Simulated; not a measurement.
# PHgF3, PBE: a self-consistent calculation at fixed positions

Program: an electronic-structure code (development build), plane waves with its own PAW datasets. The cell is a known structure type with other elements put in, at an estimated volume. It was generated, and needn't be a real material.

## Input

Lengths are in Å, energies in eV and positions fractional. Keys for the starting density, mixing and convergence are left out.

```yaml
crystal:
  lattice:
    - [4.032172, 0.0, 0.0]
    - [0.0, 4.032172, 0.0]
    - [0.0, 0.0, 4.032172]
  atoms:
    - { symbol: P, position: [0.0, 0.0, 0.0] }
    - { symbol: Hg, position: [0.5, 0.5, 0.5] }
    - { symbol: F, position: [0.0, 0.5, 0.5] }
    - { symbol: F, position: [0.5, 0.0, 0.5] }
    - { symbol: F, position: [0.5, 0.5, 0.0] }
kpoints:
  mp_grid: { grid: [5, 5, 5], shift: [0.5, 0.5, 0.5] }
magnetization:
  spin_polarized: false
scf:
  occupations: { method: fermi_dirac }
  lower_state_search: "off"
hamiltonian:
  pseudopotentials: { kind: paw }
  xc: pbe
basis:
  ecutwfc: 420
```

## Result

- Free energy: -16984.9526 eV per cell, -3396.9905 eV per atom (its zero depends on the PAW datasets)
- Energy extrapolated to zero smearing: -16984.8720 eV per cell
- Valence electrons: 46
- k-points at the start of the run: 10
- Spin: not polarised

Electrons near each atom are the smooth valence density's integral over a sphere (radii in Å: P 1.39, Hg 1.40, F 0.96). The spheres may overlap, only waves up to 11 Å⁻¹ are summed, and the values aren't ionic charges.

| Atom | Electrons |
|---|---|
| P 1 | 3.66 |
| Hg 2 | 19.26 |
| F 3 | 6.76 |
| F 4 | 6.76 |
| F 5 | 6.76 |

Long-wave Fourier components of the smooth valence density, as its integral over the cell times exp(-iG·r), in electrons:

| h k l | d, Å | Re | Im |
|---|---|---|---|
| 0 0 1 | 4.032 | -18.5 | 0.00 |
| 0 1 0 | 4.032 | -18.5 | 0.00 |
| 1 0 0 | 4.032 | -18.5 | 0.00 |
| 0 1 1 | 2.851 | 8.06 | 0.00 |
| 0 1 -1 | 2.851 | 8.06 | 0.00 |
| 1 0 1 | 2.851 | 8.06 | 0.00 |
| 1 0 -1 | 2.851 | 8.06 | 0.00 |
| 1 1 0 | 2.851 | 8.06 | 0.00 |
| 1 -1 0 | 2.851 | 8.06 | 0.00 |
| 1 1 1 | 2.328 | 4.80 | 0.00 |
| 1 1 -1 | 2.328 | 4.80 | 0.00 |
| 1 -1 1 | 2.328 | 4.80 | 0.00 |
| 1 -1 -1 | 2.328 | 4.80 | 0.00 |
| 0 0 2 | 2.016 | 20.4 | 0.00 |

This state isn't known to be the ground state.
